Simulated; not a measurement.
# Bi, PBE: a self-consistent calculation at fixed positions

Program: an electronic-structure code (development build), plane waves with its own PAW datasets. The cell is a known structure type with other elements put in, at an estimated volume. It was generated, and needn't be a real material.

## Input

Lengths are in Å, energies in eV and positions fractional. Keys for the starting density, mixing and convergence are left out.

```yaml
crystal:
  lattice:
    - [0.0, 2.575767, 2.575767]
    - [2.575767, 0.0, 2.575767]
    - [2.575767, 2.575767, 0.0]
  atoms:
    - { symbol: Bi, position: [0.0, 0.0, 0.0] }
kpoints:
  mp_grid: { grid: [6, 6, 6], shift: [0.0, 0.0, 0.0] }
magnetization:
  spin_polarized: false
scf:
  occupations: { method: fermi_dirac, width: 0.1103 }
  lower_state_search: "off"
hamiltonian:
  pseudopotentials: { kind: paw }
  xc: pbe
basis:
  ecutwfc: 420
```

## Result

- Free energy: -12396.4001 eV per cell, -12396.4001 eV per atom (its zero depends on the PAW datasets)
- Energy extrapolated to zero smearing: -12396.3851 eV per cell
- Valence electrons: 15
- k-points at the start of the run: 16
- Spin: not polarised

Electrons near each atom are the smooth valence density's integral over a sphere (radii in Å: Bi 1.40). The spheres may overlap, only waves up to 11 Å⁻¹ are summed, and the values aren't ionic charges.

| Atom | Electrons |
|---|---|
| Bi 1 | 12.67 |

Long-wave Fourier components of the smooth valence density, as its integral over the cell times exp(-iG·r), in electrons:

| h k l | d, Å | Re | Im |
|---|---|---|---|
| 0 0 1 | 2.974 | 7.75 | 0.00 |
| 0 1 0 | 2.974 | 7.75 | 0.00 |
| 1 0 0 | 2.974 | 7.75 | 0.00 |
| 1 1 1 | 2.974 | 7.75 | 0.00 |
| 0 1 1 | 2.576 | 6.53 | 0.00 |
| 1 0 1 | 2.576 | 6.53 | 0.00 |
| 1 1 0 | 2.576 | 6.53 | 0.00 |
| 0 1 -1 | 1.821 | 3.66 | 0.00 |
| 1 0 -1 | 1.821 | 3.66 | 0.00 |
| 1 1 2 | 1.821 | 3.66 | 0.00 |
| 1 -1 0 | 1.821 | 3.66 | 0.00 |
| 1 2 1 | 1.821 | 3.66 | 0.00 |
| 2 1 1 | 1.821 | 3.66 | 0.00 |
| 0 1 2 | 1.553 | 2.45 | 0.00 |

This state isn't known to be the ground state.
